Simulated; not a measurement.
# LaSe2Co2, PBEsol +U with spin-orbit coupling: a self-consistent calculation at fixed positions

Program: an electronic-structure code (development build), plane waves with its own PAW datasets. The cell is a known structure type with other elements put in, then strained and with its atoms displaced. It was generated, and needn't be a real material.

## Input

Lengths are in Å, energies in eV and positions fractional. Keys for the starting density, mixing and convergence are left out.

```yaml
crystal:
  lattice:
    - [-0.085118, 3.806024, -0.045262]
    - [3.758339, -0.085118, -0.01138]
    - [1.856571, 1.93984, -6.772981]
  atoms:
    - { symbol: La, position: [0.973827, 0.99456, 0.998427] }
    - { symbol: Se, position: [0.331026, 0.344795, 0.282622] }
    - { symbol: Se, position: [0.65175, 0.653314, 0.716958] }
    - { symbol: Co, position: [0.73885, 0.226368, 0.510104], spin: 3, spin_axis: [-0.02236, 0.99968, -0.01189] }
    - { symbol: Co, position: [0.235911, 0.704395, 0.514063], spin: 3, spin_axis: [-0.02236, 0.99968, -0.01189] }
kpoints:
  mp_grid: { grid: [5, 5, 3], shift: [0.0, 0.5, 0.5] }
magnetization:
  noncollinear: true
  spin_orbit: true
scf:
  occupations: { method: fermi_dirac }
hamiltonian:
  pseudopotentials: { kind: paw_fr }
  xc: pbesol
  hubbard:
    projectors: all-electron-ortho-atomic
    sites: [{ species: Co, l: d, u_eff: 3.55 }]
basis:
  ecutwfc: 420
```

## Result

- Free energy: -27200.9833 eV per cell, -5440.1967 eV per atom (its zero depends on the PAW datasets)
- Energy extrapolated to zero smearing: -27200.9523 eV per cell
- Valence electrons: 77
- k-points at the start of the run: 75
- Spin: spinor wavefunctions
- Total spin moment of the cell: about (-3.1, 1.7, 0.1) μB

Electrons near each atom are the smooth valence density's integral over a sphere (radii in Å: La 1.40, Se 1.40, Co 1.39). The spheres may overlap, only waves up to 11 Å⁻¹ are summed, and the values aren't ionic charges. The spin moments are the program's own, under a smooth weight round each atom that overlaps its neighbours', so an atom can show some of a neighbour's spin and they needn't add up to the total.

| Atom | Electrons | Spin moment (x, y, z), μB |
|---|---|---|
| La 1 | 8.19 | 0.02, -0.01, 0.00 |
| Se 2 | 15.28 | -0.07, 0.04, 0.00 |
| Se 3 | 15.42 | -0.07, 0.04, 0.00 |
| Co 4 | 16.86 | -1.48, 0.81, 0.09 |
| Co 5 | 16.84 | -1.46, 0.81, 0.04 |

Eigenvalues of the Hubbard occupation matrices (spin and orbital together):

- Co 4 3d: 0.14 0.18 0.89 0.91 0.93 0.95 0.96 0.97 0.97 0.98
- Co 5 3d: 0.14 0.19 0.90 0.92 0.93 0.95 0.96 0.97 0.97 0.98

Long-wave Fourier components of the smooth valence density, as its integral over the cell times exp(-iG·r), in electrons:

| h k l | d, Å | Re | Im |
|---|---|---|---|
| 0 0 1 | 6.743 | -29.0 | 2.48 |
| 1 0 1 | 3.683 | -12.2 | -0.02 |
| 1 0 0 | 3.637 | -7.52 | 0.18 |
| 0 1 1 | 3.624 | -10.0 | 0.35 |
| 0 1 0 | 3.611 | -10.4 | -0.29 |
| 0 0 2 | 3.372 | 9.75 | -4.00 |
| 1 0 2 | 2.938 | 21.1 | 1.74 |
| 0 1 2 | 2.892 | 20.6 | 0.27 |
| 0 1 -1 | 2.873 | 25.1 | 0.73 |
| 1 0 -1 | 2.869 | 22.8 | 1.53 |
| 1 -1 0 | 2.734 | -0.05 | 4.69 |
| 1 1 1 | 2.614 | -0.53 | -3.27 |
| 1 -1 1 | 2.545 | 22.0 | -4.62 |
| 1 -1 -1 | 2.523 | 20.9 | -1.29 |

This state isn't known to be the ground state.
